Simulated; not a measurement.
# AgBr6, r2SCAN: a self-consistent calculation at fixed positions

Program: an electronic-structure code (development build), plane waves with its own PAW datasets. The system is an isolated atom, molecule or cluster in a periodic box.

## Input

Lengths are in Å, energies in eV and positions fractional. Keys for the starting density, mixing and convergence are left out.

```yaml
crystal:
  lattice:
    - [14.903264, 0.0, 0.0]
    - [0.0, 14.903264, 0.0]
    - [0.0, 0.0, 14.903264]
  atoms:
    - { symbol: Ag, position: [0.5, 0.5, 0.5] }
    - { symbol: Br, position: [0.665507583, 0.5, 0.5] }
    - { symbol: Br, position: [0.5, 0.665507583, 0.5] }
    - { symbol: Br, position: [0.334492417, 0.5, 0.5] }
    - { symbol: Br, position: [0.5, 0.334492417, 0.5] }
    - { symbol: Br, position: [0.5, 0.5, 0.665507583] }
    - { symbol: Br, position: [0.5, 0.5, 0.334492417] }
kpoints:
  mp_grid: { grid: [1, 1, 1], shift: [0.0, 0.0, 0.0] }
magnetization:
  spin_polarized: true
scf:
  occupations: { method: fermi_dirac, width: 0.0235 }
hamiltonian:
  pseudopotentials: { kind: paw }
  xc: r2scan
basis:
  ecutwfc: 500
```

## Result

- Free energy: -24358.5723 eV per cell, -3479.7960 eV per atom (its zero depends on the PAW datasets)
- Energy extrapolated to zero smearing: -24358.5499 eV per cell
- Valence electrons: 61
- k-points at the start of the run: 1
- Spin: collinear
- Total spin moment of the cell: about 1.0 μB

Electrons near each atom are the smooth valence density's integral over a sphere (radii in Å: Ag 1.40, Br 1.40). The spheres may overlap, only waves up to 11 Å⁻¹ are summed, and the values aren't ionic charges. The spin moments are the program's own, from other spheres that don't overlap.

| Atom | Electrons | Spin moment, μB |
|---|---|---|
| Ag 1 | 18.28 | -0.01 |
| Br 2 | 5.94 | 0.11 |
| Br 3 | 5.94 | 0.11 |
| Br 4 | 5.94 | 0.11 |
| Br 5 | 5.94 | 0.11 |
| Br 6 | 5.94 | 0.11 |
| Br 7 | 5.94 | 0.11 |

Long-wave Fourier components of the smooth valence density, as its integral over the cell times exp(-iG·r), in electrons:

| h k l | d, Å | Re | Im |
|---|---|---|---|
| 0 0 1 | 14.903 | -52.4 | 0.00 |
| 0 1 0 | 14.903 | -52.4 | 0.00 |
| 1 0 0 | 14.903 | -52.4 | 0.00 |
| 0 1 1 | 10.538 | 44.4 | 0.00 |
| 0 1 -1 | 10.538 | 44.4 | 0.00 |
| 1 0 1 | 10.538 | 44.4 | 0.00 |
| 1 0 -1 | 10.538 | 44.4 | 0.00 |
| 1 1 0 | 10.538 | 44.4 | 0.00 |
| 1 -1 0 | 10.538 | 44.4 | 0.00 |
| 1 1 1 | 8.604 | -36.9 | 0.00 |
| 1 1 -1 | 8.604 | -36.9 | 0.00 |
| 1 -1 1 | 8.604 | -36.9 | 0.00 |
| 1 -1 -1 | 8.604 | -36.9 | 0.00 |
| 0 0 2 | 7.452 | 35.6 | 0.00 |

This state isn't known to be the ground state.
